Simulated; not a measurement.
# Ni6P5HY3, r2SCAN: a self-consistent calculation at fixed positions

Program: an electronic-structure code (development build), plane waves with its own PAW datasets. The cell is a crystal's, with a point defect. It was generated, and needn't be a real material.

## Input

Lengths are in Å, energies in eV and positions fractional. Keys for the starting density, mixing and convergence are left out.

```yaml
crystal:
  lattice:
    - [6.23344, 0.01561, -0.001044]
    - [-3.103201, 5.399801, -0.018444]
    - [-0.001111, -0.023295, 6.66332]
  atoms:
    - { symbol: Ni, position: [0.109996, 0.983425, 0.167616] }
    - { symbol: Ni, position: [0.019916, 0.176308, 0.848742] }
    - { symbol: Ni, position: [0.836805, 0.816893, 0.496764] }
    - { symbol: Ni, position: [0.499748, 0.981661, 0.691868] }
    - { symbol: Ni, position: [0.01869, 0.527057, 0.32644] }
    - { symbol: Ni, position: [0.487456, 0.487627, 0.987531] }
    - { symbol: P, position: [0.248907, 0.887486, 0.447505] }
    - { symbol: P, position: [0.064243, 0.326229, 0.084266] }
    - { symbol: P, position: [0.673182, 0.775693, 0.820942] }
    - { symbol: H, position: [0.883341, 0.234043, 0.546164] }
    - { symbol: P, position: [0.332132, 0.116392, 0.888999] }
    - { symbol: P, position: [0.808711, 0.695593, 0.222854] }
    - { symbol: "Y", position: [0.596858, 0.998784, 0.152756] }
    - { symbol: "Y", position: [0.986057, 0.602058, 0.813645] }
    - { symbol: "Y", position: [0.426404, 0.417123, 0.513218] }
kpoints:
  mp_grid: { grid: [4, 4, 3], shift: [0.5, 0.0, 0.0] }
magnetization:
  spin_polarized: false
scf:
  occupations: { method: fermi_dirac, width: 0.048 }
  lower_state_search: "off"
hamiltonian:
  pseudopotentials: { kind: paw }
  xc: r2scan
basis:
  ecutwfc: 500
```

## Result

- Free energy: -50470.1966 eV per cell, -3364.6798 eV per atom (its zero depends on the PAW datasets)
- Energy extrapolated to zero smearing: -50470.1679 eV per cell
- Valence electrons: 167
- k-points at the start of the run: 24
- Spin: not polarised

Electrons near each atom are the smooth valence density's integral over a sphere (radii in Å: Ni 1.38, P 1.39, H 0.66, Y 1.40). The spheres may overlap, only waves up to 11 Å⁻¹ are summed, and the values aren't ionic charges.

| Atom | Electrons |
|---|---|
| Ni 1 | 18.56 |
| Ni 2 | 18.60 |
| Ni 3 | 18.22 |
| Ni 4 | 18.16 |
| Ni 5 | 18.15 |
| Ni 6 | 18.42 |
| P 7 | 5.16 |
| P 8 | 6.19 |
| P 9 | 5.46 |
| H 10 | 0.53 |
| P 11 | 5.42 |
| P 12 | 6.06 |
| Y 13 | 9.01 |
| Y 14 | 8.95 |
| Y 15 | 8.87 |

Long-wave Fourier components of the smooth valence density, as its integral over the cell times exp(-iG·r), in electrons:

| h k l | d, Å | Re | Im |
|---|---|---|---|
| 0 0 1 | 6.663 | 8.38 | 1.68 |
| 1 0 0 | 5.412 | 16.8 | -0.91 |
| 0 1 0 | 5.407 | 11.8 | 9.26 |
| 1 -1 0 | 5.389 | 19.1 | -2.51 |
| 0 1 -1 | 4.213 | -13.1 | -32.4 |
| 1 0 -1 | 4.209 | 0.70 | 8.14 |
| 1 -1 1 | 4.197 | -1.22 | 6.28 |
| 1 0 1 | 4.193 | -8.95 | -33.9 |
| 0 1 1 | 4.184 | 8.88 | -12.4 |
| 1 -1 -1 | 4.184 | 30.1 | 7.76 |
| 0 0 2 | 3.332 | -2.31 | 6.28 |
| 1 1 0 | 3.127 | -16.8 | 0.97 |
| 2 -1 0 | 3.117 | -5.43 | 0.36 |
| 1 -2 0 | 3.114 | -19.0 | 1.29 |

This state isn't known to be the ground state.
